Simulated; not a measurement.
# Yb2Tl2, PBE +U: a self-consistent calculation at fixed positions

Program: an electronic-structure code (development build), plane waves with its own PAW datasets. The cell matches entry 1527557 of the Crystallography Open Database, at 1.016 times its volume per atom.

## Input

Lengths are in Å, energies in eV and positions fractional. Keys for the starting density, mixing and convergence are left out.

```yaml
crystal:
  lattice:
    - [3.84639405, 0.0, 3.84639405]
    - [0.0, 3.84639405, 0.0]
    - [3.84639405, 0.0, -3.84639405]
  atoms:
    - { symbol: Yb, position: [0.0, 0.5, 0.5] }
    - { symbol: Yb, position: [0.5, 0.5, 0.0] }
    - { symbol: Tl, position: [0.0, 0.0, 0.0] }
    - { symbol: Tl, position: [0.5, 0.0, 0.5] }
kpoints:
  mp_grid: { grid: [4, 5, 4], shift: [0.5, 0.0, 0.5] }
magnetization:
  spin_polarized: true
scf:
  occupations: { method: fermi_dirac }
hamiltonian:
  pseudopotentials: { kind: paw }
  xc: pbe
  hubbard:
    projectors: all-electron-ortho-atomic
    sites: [{ species: Yb, l: f, u_eff: 6.2 }]
basis:
  ecutwfc: 420
```

## Result

- Free energy: -50479.2407 eV per cell, -12619.8102 eV per atom (its zero depends on the PAW datasets)
- Energy extrapolated to zero smearing: -50479.1948 eV per cell
- Valence electrons: 74
- k-points at the start of the run: 9
- Spin: collinear, with every site's spin moment under 0.01 μB

Electrons near each atom are the smooth valence density's integral over a sphere (radii in Å: Yb 1.40, Tl 1.40). The spheres may overlap, only waves up to 11 Å⁻¹ are summed, and the values aren't ionic charges.

| Atom | Electrons |
|---|---|
| Yb 1 | 22.10 |
| Yb 2 | 22.10 |
| Tl 3 | 11.35 |
| Tl 4 | 11.35 |

Long-wave Fourier components of the smooth valence density, as its integral over the cell times exp(-iG·r), in electrons:

| h k l | d, Å | Re | Im |
|---|---|---|---|
| 0 1 0 | 3.846 | -20.0 | 0.00 |
| 1 0 1 | 3.846 | -20.0 | 0.00 |
| 1 0 -1 | 3.846 | -20.0 | 0.00 |
| 0 0 2 | 2.720 | 43.4 | 0.00 |
| 1 1 1 | 2.720 | 43.4 | 0.00 |
| 1 1 -1 | 2.720 | 43.4 | 0.00 |
| 1 -1 1 | 2.720 | 43.4 | 0.00 |
| 1 -1 -1 | 2.720 | 43.4 | 0.00 |
| 2 0 0 | 2.720 | 43.4 | 0.00 |
| 0 1 2 | 2.221 | -17.7 | 0.00 |
| 0 1 -2 | 2.221 | -17.7 | 0.00 |
| 2 1 0 | 2.221 | -17.7 | 0.00 |
| 2 -1 0 | 2.221 | -17.7 | 0.00 |
| 0 2 0 | 1.923 | 30.0 | 0.00 |

This state isn't known to be the ground state.
